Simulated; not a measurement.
# Br6SnRb2, a composed functional: a self-consistent calculation at fixed positions

Program: an electronic-structure code (development build), plane waves with its own PAW datasets. The cell is a known structure type with other elements put in, at an estimated volume, with no exact symmetry. It was generated, and needn't be a real material.

## Input

Lengths are in Å, energies in eV and positions fractional. Keys for the starting density, mixing and convergence are left out.

```yaml
crystal:
  lattice:
    - [0.12734197, 5.1933682, 5.08130916]
    - [5.33170606, 0.0469926, 5.16165952]
    - [5.16015945, 5.10217096, 0.21853921]
  atoms:
    - { symbol: Br, position: [0.744243, 0.224025, 0.266175] }
    - { symbol: Br, position: [0.319088, 0.712638, 0.228926] }
    - { symbol: Br, position: [0.232599, 0.729242, 0.752083] }
    - { symbol: Br, position: [0.77349, 0.242276, 0.695248] }
    - { symbol: Br, position: [0.231519, 0.204996, 0.804781] }
    - { symbol: Br, position: [0.735295, 0.779823, 0.248152] }
    - { symbol: Sn, position: [0.510761, 0.509275, 0.471145] }
    - { symbol: Rb, position: [0.301201, 0.25063, 0.266906] }
    - { symbol: Rb, position: [0.754617, 0.781154, 0.720149] }
kpoints:
  mp_grid: { grid: [3, 3, 3], shift: [0.5, 0.0, 0.5] }
magnetization:
  spin_polarized: false
scf:
  occupations: { method: gaussian, width: 0.1082 }
  lower_state_search: "off"
hamiltonian:
  pseudopotentials: { kind: paw }
  xc: { exchange: slater, correlation: pbe }
basis:
  ecutwfc: 420
```

## Result

- Free energy: -28014.8515 eV per cell, -3112.7613 eV per atom (its zero depends on the PAW datasets)
- Energy extrapolated to zero smearing: -28014.8515 eV per cell
- Valence electrons: 74
- k-points at the start of the run: 14
- Spin: not polarised

Electrons near each atom are the smooth valence density's integral over a sphere (radii in Å: Br 1.40, Sn 1.40, Rb 1.40). The spheres may overlap, only waves up to 11 Å⁻¹ are summed, and the values aren't ionic charges.

| Atom | Electrons |
|---|---|
| Br 1 | 6.09 |
| Br 2 | 6.26 |
| Br 3 | 6.04 |
| Br 4 | 6.07 |
| Br 5 | 5.99 |
| Br 6 | 6.09 |
| Sn 7 | 12.54 |
| Rb 8 | 7.45 |
| Rb 9 | 7.44 |

Long-wave Fourier components of the smooth valence density, as its integral over the cell times exp(-iG·r), in electrons:

| h k l | d, Å | Re | Im |
|---|---|---|---|
| 1 1 1 | 6.046 | -10.8 | -1.62 |
| 0 1 0 | 5.969 | -8.59 | 0.38 |
| 1 0 0 | 5.847 | -14.7 | 1.63 |
| 0 0 1 | 5.707 | -13.1 | -2.62 |
| 0 1 1 | 5.175 | 7.45 | 3.83 |
| 1 0 1 | 5.123 | 9.17 | 3.00 |
| 1 1 0 | 5.004 | 8.52 | 1.35 |
| 1 2 1 | 3.708 | 11.7 | -4.37 |
| 1 -1 0 | 3.659 | 12.3 | 3.28 |
| 2 1 1 | 3.630 | 10.7 | -1.43 |
| 1 1 2 | 3.623 | 11.4 | -4.17 |
| 0 1 -1 | 3.531 | 11.7 | -2.84 |
| 1 0 -1 | 3.496 | 10.5 | -10.9 |
| 0 2 1 | 3.161 | -7.33 | -0.81 |

This state isn't known to be the ground state.
